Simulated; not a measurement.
# Os4S8, PBE: a self-consistent calculation at fixed positions

Program: an electronic-structure code (development build), plane waves with its own PAW datasets. The cell is a known structure type with other elements put in, then strained and with its atoms displaced. It was generated, and needn't be a real material.

## Input

Lengths are in Å, energies in eV and positions fractional. Keys for the starting density, mixing and convergence are left out.

```yaml
crystal:
  lattice:
    - [5.265611, -0.039826, 0.020185]
    - [-0.040673, 5.338229, 0.013232]
    - [0.027031, 0.017351, 7.00872]
  atoms:
    - { symbol: Os, position: [0.003806, 0.991835, 0.999987] }
    - { symbol: Os, position: [0.505585, 0.017466, 0.506102] }
    - { symbol: Os, position: [0.477636, 0.512408, 0.002241] }
    - { symbol: Os, position: [0.009385, 0.492664, 0.506688] }
    - { symbol: S, position: [0.10431, 0.116786, 0.415997] }
    - { symbol: S, position: [0.388865, 0.896018, 0.911579] }
    - { symbol: S, position: [0.613075, 0.384705, 0.597198] }
    - { symbol: S, position: [0.880026, 0.627796, 0.098194] }
    - { symbol: S, position: [0.888524, 0.89331, 0.589136] }
    - { symbol: S, position: [0.617689, 0.115125, 0.101777] }
    - { symbol: S, position: [0.396856, 0.610371, 0.412667] }
    - { symbol: S, position: [0.105928, 0.387915, 0.904765] }
kpoints:
  mp_grid: { grid: [4, 4, 3], shift: [0.0, 0.5, 0.0] }
magnetization:
  spin_polarized: false
scf:
  occupations: { method: fermi_dirac }
  lower_state_search: "off"
hamiltonian:
  pseudopotentials: { kind: paw }
  xc: pbe
basis:
  ecutwfc: 420
```

## Result

- Free energy: -52749.8738 eV per cell, -4395.8228 eV per atom (its zero depends on the PAW datasets)
- Energy extrapolated to zero smearing: -52749.8070 eV per cell
- Valence electrons: 112
- k-points at the start of the run: 24
- Spin: not polarised

Electrons near each atom are the smooth valence density's integral over a sphere (radii in Å: Os 1.40, S 1.32). The spheres may overlap, only waves up to 11 Å⁻¹ are summed, and the values aren't ionic charges.

| Atom | Electrons |
|---|---|
| Os 1 | 15.39 |
| Os 2 | 15.33 |
| Os 3 | 15.24 |
| Os 4 | 15.32 |
| S 5 | 5.94 |
| S 6 | 5.88 |
| S 7 | 5.93 |
| S 8 | 5.77 |
| S 9 | 5.85 |
| S 10 | 5.66 |
| S 11 | 5.75 |
| S 12 | 5.78 |

Long-wave Fourier components of the smooth valence density, as the integral over the cell of the density times exp(-iG·r), in electrons:

| h k l | d, Å | Re | Im |
|---|---|---|---|
| 0 0 1 | 7.008 | -0.43 | 0.93 |
| 0 1 0 | 5.338 | 0.37 | -0.59 |
| 1 0 0 | 5.265 | 0.18 | -1.66 |
| 0 1 1 | 4.257 | 0.79 | 3.73 |
| 0 1 -1 | 4.236 | -0.28 | 3.80 |
| 1 0 1 | 4.225 | 0.60 | -1.28 |
| 1 0 -1 | 4.194 | -0.53 | -2.03 |
| 1 -1 0 | 3.777 | 0.30 | 2.07 |
| 1 1 0 | 3.720 | 0.28 | 2.70 |
| 0 0 2 | 3.504 | 52.0 | -2.44 |
| 1 -1 1 | 3.328 | 28.3 | -0.40 |
| 1 -1 -1 | 3.322 | 28.3 | 1.75 |
| 1 1 1 | 3.298 | 28.4 | -1.43 |
| 1 1 -1 | 3.274 | 27.8 | 0.22 |

This state isn't known to be the ground state.
